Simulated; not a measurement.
# In8Pt2, a composed functional: a self-consistent calculation at fixed positions

Program: an electronic-structure code (development build), plane waves with its own PAW datasets. The cell is a known structure type with other elements put in, at an estimated volume, with no exact symmetry. It was generated, and needn't be a real material.

## Input

Lengths are in Å, energies in eV and positions fractional. Keys for the starting density, mixing and convergence are left out.

```yaml
crystal:
  lattice:
    - [6.4002751, -0.00580736, 0.03688128]
    - [-0.00580736, 6.43450335, 0.06398462]
    - [0.03308512, 0.05739889, 5.59314658]
  atoms:
    - { symbol: In, position: [0.161986, 0.62143, 0.291155] }
    - { symbol: In, position: [0.326692, 0.122712, 0.216622] }
    - { symbol: In, position: [0.819003, 0.279557, 0.216944] }
    - { symbol: In, position: [0.717989, 0.811818, 0.237904] }
    - { symbol: In, position: [0.166197, 0.346024, 0.731165] }
    - { symbol: In, position: [0.333129, 0.829308, 0.773598] }
    - { symbol: In, position: [0.831942, 0.696063, 0.785538] }
    - { symbol: In, position: [0.658507, 0.18332, 0.778313] }
    - { symbol: Pt, position: [0.008131, 0.013058, 0.99579] }
    - { symbol: Pt, position: [0.444449, 0.476294, 0.981813] }
kpoints:
  mp_grid: { grid: [3, 3, 3], shift: [0.0, 0.0, 0.0] }
magnetization:
  spin_polarized: false
scf:
  occupations: { method: tetrahedron }
  lower_state_search: "off"
hamiltonian:
  pseudopotentials: { kind: paw }
  xc: { exchange: { slater: 0.64, rpw86: 0.36 }, correlation: lda }
basis:
  ecutwfc: 420
```

## Result

- Free energy: -69173.5532 eV per cell, -6917.3553 eV per atom (its zero depends on the PAW datasets)
- Valence electrons: 140
- k-points at the start of the run: 14
- Spin: not polarised

Electrons near each atom are the smooth valence density's integral over a sphere (radii in Å: In 1.40, Pt 1.40). The spheres may overlap, only waves up to 11 Å⁻¹ are summed, and the values aren't ionic charges.

| Atom | Electrons |
|---|---|
| In 1 | 11.50 |
| In 2 | 11.62 |
| In 3 | 11.65 |
| In 4 | 11.56 |
| In 5 | 11.66 |
| In 6 | 11.57 |
| In 7 | 11.55 |
| In 8 | 11.60 |
| Pt 9 | 17.37 |
| Pt 10 | 17.24 |

Long-wave Fourier components of the smooth valence density, as its integral over the cell times exp(-iG·r), in electrons:

| h k l | d, Å | Re | Im |
|---|---|---|---|
| 0 1 0 | 6.434 | 2.07 | -3.46 |
| 1 0 0 | 6.400 | 3.56 | -4.87 |
| 0 0 1 | 5.592 | 37.9 | 2.40 |
| 1 -1 0 | 4.542 | 11.3 | 4.44 |
| 1 1 0 | 4.533 | 8.70 | 9.97 |
| 0 1 1 | 4.263 | 3.72 | -8.20 |
| 1 0 1 | 4.236 | 0.85 | -3.74 |
| 1 0 -1 | 4.187 | -4.40 | 4.55 |
| 0 1 -1 | 4.179 | 5.51 | -1.66 |
| 1 1 1 | 3.561 | 22.2 | 2.85 |
| 1 -1 -1 | 3.536 | 23.9 | -1.84 |
| 1 -1 1 | 3.515 | 24.3 | -0.46 |
| 1 1 -1 | 3.483 | 22.7 | -0.58 |
| 0 2 0 | 3.217 | -8.77 | -2.73 |

This state isn't known to be the ground state.
